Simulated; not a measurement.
# BrBi2NbO3, LDA: a self-consistent calculation at fixed positions

Program: an electronic-structure code (development build), plane waves with its own PAW datasets. The cell is a crystal's, with a point defect. It was generated, and needn't be a real material.

## Input

Lengths are in Å, energies in eV and positions fractional. Keys for the starting density, mixing and convergence are left out.

```yaml
crystal:
  lattice:
    - [3.680172, -0.018828, 0.057619]
    - [-0.018828, 3.770686, 0.049207]
    - [0.13557, 0.115778, 8.672062]
  atoms:
    - { symbol: Br, position: [0.994571, 0.000177, 0.5005] }
    - { symbol: Bi, position: [0.499079, 0.506311, 0.734178] }
    - { symbol: Bi, position: [0.497005, 0.499895, 0.284386] }
    - { symbol: Nb, position: [0.996332, 0.99218, 0.993409] }
    - { symbol: O, position: [0.497993, 0.993252, 0.842501] }
    - { symbol: O, position: [0.501569, 0.003515, 0.155359] }
    - { symbol: O, position: [0.997957, 0.50835, 0.150904] }
kpoints:
  mp_grid: { grid: [5, 5, 2], shift: [0.0, 0.5, 0.5] }
magnetization:
  spin_polarized: false
scf:
  occupations: { method: fermi_dirac }
  lower_state_search: "off"
hamiltonian:
  pseudopotentials: { kind: paw }
  xc: lda
basis:
  ecutwfc: 420
```

## Result

- Free energy: -32973.5003 eV per cell, -4710.5000 eV per atom (its zero depends on the PAW datasets)
- Energy extrapolated to zero smearing: -32973.4084 eV per cell
- Valence electrons: 68
- k-points at the start of the run: 25
- Spin: not polarised

Electrons near each atom are the smooth valence density's integral over a sphere (radii in Å: Br 1.40, Bi 1.40, Nb 1.40, O 0.95). The spheres may overlap, only waves up to 11 Å⁻¹ are summed, and the values aren't ionic charges.

| Atom | Electrons |
|---|---|
| Br 1 | 6.10 |
| Bi 2 | 12.92 |
| Bi 3 | 12.91 |
| Nb 4 | 11.07 |
| O 5 | 5.75 |
| O 6 | 5.68 |
| O 7 | 5.68 |

Long-wave Fourier components of the smooth valence density, as its integral over the cell times exp(-iG·r), in electrons:

| h k l | d, Å | Re | Im |
|---|---|---|---|
| 0 0 1 | 8.667 | 11.0 | -3.87 |
| 0 0 2 | 4.333 | -11.9 | -1.92 |
| 0 1 0 | 3.769 | -2.14 | 1.13 |
| 1 0 0 | 3.679 | -11.8 | 0.13 |
| 0 1 1 | 3.491 | 9.04 | 4.51 |
| 1 0 1 | 3.425 | 4.42 | -3.59 |
| 0 1 -1 | 3.424 | 9.79 | -3.37 |
| 1 0 -1 | 3.349 | 4.33 | 3.81 |
| 0 0 3 | 2.889 | -2.14 | -1.85 |
| 0 1 2 | 2.882 | 21.3 | 2.71 |
| 1 0 2 | 2.849 | 25.0 | -4.77 |
| 0 1 -2 | 2.807 | 20.6 | -2.84 |
| 1 0 -2 | 2.762 | 23.6 | 5.42 |
| 1 -1 0 | 2.647 | 9.33 | 0.15 |

This state isn't known to be the ground state.
